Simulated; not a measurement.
# Ge2Cd2S8Li4, r2SCAN: a self-consistent calculation at fixed positions

Program: an electronic-structure code (development build), plane waves with its own PAW datasets. The cell is a known structure type with other elements put in, then strained and with its atoms displaced. It was generated, and needn't be a real material.

## Input

Lengths are in Å, energies in eV and positions fractional. Keys for the starting density, mixing and convergence are left out.

```yaml
crystal:
  lattice:
    - [7.532149, -0.005517, -0.046205]
    - [-0.004832, 6.624756, 0.001705]
    - [-0.037685, 0.001587, 6.228816]
  atoms:
    - { symbol: Ge, position: [0.501334, 0.182074, 0.808637] }
    - { symbol: Ge, position: [0.991009, 0.827975, 0.304281] }
    - { symbol: Cd, position: [0.494563, 0.847667, 0.314426] }
    - { symbol: Cd, position: [0.008627, 0.14977, 0.814574] }
    - { symbol: S, position: [0.512091, 0.181141, 0.177875] }
    - { symbol: S, position: [0.999644, 0.813164, 0.682182] }
    - { symbol: S, position: [0.500348, 0.854809, 0.697436] }
    - { symbol: S, position: [0.993861, 0.15252, 0.195133] }
    - { symbol: S, position: [0.254151, 0.340613, 0.688335] }
    - { symbol: S, position: [0.239187, 0.673844, 0.184943] }
    - { symbol: S, position: [0.733996, 0.331147, 0.677667] }
    - { symbol: S, position: [0.763675, 0.667791, 0.175618] }
    - { symbol: Li, position: [0.252732, 0.334913, 0.290428] }
    - { symbol: Li, position: [0.263752, 0.674686, 0.815272] }
    - { symbol: Li, position: [0.746076, 0.330145, 0.299169] }
    - { symbol: Li, position: [0.740133, 0.6723, 0.818677] }
kpoints:
  mp_grid: { grid: [3, 3, 3], shift: [0.5, 0.5, 0.5] }
magnetization:
  spin_polarized: false
scf:
  occupations: { method: fermi_dirac }
  lower_state_search: "off"
hamiltonian:
  pseudopotentials: { kind: paw }
  xc: r2scan
basis:
  ecutwfc: 500
```

## Result

- Free energy: -33223.9980 eV per cell, -2076.4999 eV per atom (its zero depends on the PAW datasets)
- Energy extrapolated to zero smearing: -33223.9980 eV per cell
- Valence electrons: 128
- k-points at the start of the run: 14
- Spin: not polarised

Electrons near each atom are the smooth valence density's integral over a sphere (radii in Å: Ge 1.40, Cd 1.40, S 1.32, Li 1.40). The spheres may overlap, only waves up to 11 Å⁻¹ are summed, and the values aren't ionic charges.

| Atom | Electrons |
|---|---|
| Ge 1 | 13.24 |
| Ge 2 | 13.23 |
| Cd 3 | 19.00 |
| Cd 4 | 19.00 |
| S 5 | 5.50 |
| S 6 | 5.43 |
| S 7 | 5.49 |
| S 8 | 5.49 |
| S 9 | 5.45 |
| S 10 | 5.48 |
| S 11 | 5.46 |
| S 12 | 5.50 |
| Li 13 | 3.04 |
| Li 14 | 3.20 |
| Li 15 | 3.30 |
| Li 16 | 3.21 |

Long-wave Fourier components of the smooth valence density, as the integral over the cell of the density times exp(-iG·r), in electrons:

| h k l | d, Å | Re | Im |
|---|---|---|---|
| 1 0 0 | 7.532 | -0.38 | -0.20 |
| 0 1 0 | 6.625 | 27.4 | 0.07 |
| 0 0 1 | 6.229 | 1.33 | -0.17 |
| 1 -1 0 | 4.978 | 0.76 | 4.40 |
| 1 1 0 | 4.971 | 0.66 | -4.66 |
| 1 0 -1 | 4.829 | 3.44 | -7.50 |
| 1 0 1 | 4.771 | 5.99 | 7.03 |
| 0 1 1 | 4.539 | 36.0 | -14.8 |
| 0 1 -1 | 4.537 | -36.2 | -13.9 |
| 1 -1 -1 | 3.905 | 3.85 | -8.10 |
| 1 1 -1 | 3.900 | 2.89 | -5.66 |
| 1 -1 1 | 3.873 | 4.79 | 7.15 |
| 1 1 1 | 3.871 | 3.40 | 5.89 |
| 2 0 0 | 3.766 | 43.0 | -0.20 |

This state isn't known to be the ground state.
